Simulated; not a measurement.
# AuCrF6Cs2, r2SCAN +U: a self-consistent calculation at fixed positions

Program: an electronic-structure code (development build), plane waves with its own PAW datasets. The cell is a known structure type with other elements put in, then strained and with its atoms displaced. It was generated, and needn't be a real material.

## Input

Lengths are in Å, energies in eV and positions fractional. Keys for the starting density, mixing and convergence are left out.

```yaml
crystal:
  lattice:
    - [0.249653, 4.291165, 4.322638]
    - [4.397627, 0.004368, 4.567923]
    - [4.12131, 4.260132, 0.280686]
  atoms:
    - { symbol: Au, position: [0.472115, 0.495869, 0.501883] }
    - { symbol: Cr, position: [0.00833, 0.000917, 0.966353] }
    - { symbol: F, position: [0.814493, 0.221833, 0.201382] }
    - { symbol: F, position: [0.246305, 0.747059, 0.192511] }
    - { symbol: F, position: [0.174223, 0.792543, 0.797163] }
    - { symbol: F, position: [0.805654, 0.238495, 0.76443] }
    - { symbol: F, position: [0.222906, 0.244438, 0.787936] }
    - { symbol: F, position: [0.798041, 0.772157, 0.194665] }
    - { symbol: Cs, position: [0.192647, 0.265446, 0.282965] }
    - { symbol: Cs, position: [0.745972, 0.811199, 0.726696] }
kpoints:
  mp_grid: { grid: [4, 4, 4], shift: [0.0, 0.0, 0.5] }
magnetization:
  spin_polarized: false
scf:
  occupations: { method: cold, width: 0.052 }
  lower_state_search: "off"
hamiltonian:
  pseudopotentials: { kind: paw }
  xc: r2scan
  hubbard:
    projectors: all-electron-ortho-atomic
    sites: [{ species: Cr, l: d, u_eff: 1.21 }]
basis:
  ecutwfc: 500
```

## Result

- Free energy: -32777.7842 eV per cell, -3277.7784 eV per atom (its zero depends on the PAW datasets)
- Energy extrapolated to zero smearing: -32777.7812 eV per cell
- Valence electrons: 93
- k-points at the start of the run: 32
- Spin: not polarised

Electrons near each atom are the smooth valence density's integral over a sphere (radii in Å: Au 1.40, Cr 1.40, F 0.96, Cs 1.40). The spheres may overlap, only waves up to 11 Å⁻¹ are summed, and the values aren't ionic charges.

| Atom | Electrons |
|---|---|
| Au 1 | 17.70 |
| Cr 2 | 15.68 |
| F 3 | 6.77 |
| F 4 | 6.76 |
| F 5 | 6.91 |
| F 6 | 6.84 |
| F 7 | 6.76 |
| F 8 | 6.77 |
| Cs 9 | 6.77 |
| Cs 10 | 6.75 |

Eigenvalues of the Hubbard occupation matrices (for one spin):

- Cr 2 3d: 0.16 0.20 0.27 0.56 0.98

Long-wave Fourier components of the smooth valence density, as its integral over the cell times exp(-iG·r), in electrons:

| h k l | d, Å | Re | Im |
|---|---|---|---|
| 1 1 1 | 5.092 | 0.80 | -1.09 |
| 0 1 0 | 5.087 | 1.86 | -1.09 |
| 1 0 0 | 4.702 | 8.84 | -3.26 |
| 0 0 1 | 4.657 | 4.19 | 3.09 |
| 1 1 0 | 4.279 | 28.5 | 2.62 |
| 1 0 1 | 4.273 | 28.8 | 3.16 |
| 0 1 1 | 4.111 | 29.3 | 7.63 |
| 1 2 1 | 3.168 | 16.3 | 4.55 |
| 2 1 1 | 3.037 | 16.7 | 8.86 |
| 0 1 -1 | 3.010 | 16.5 | -1.22 |
| 1 -1 0 | 2.973 | 17.9 | 5.14 |
| 1 1 2 | 2.952 | 17.4 | 3.22 |
| 1 0 -1 | 2.796 | 17.3 | -1.39 |
| 2 2 1 | 2.671 | 1.00 | -3.39 |

This state isn't known to be the ground state.
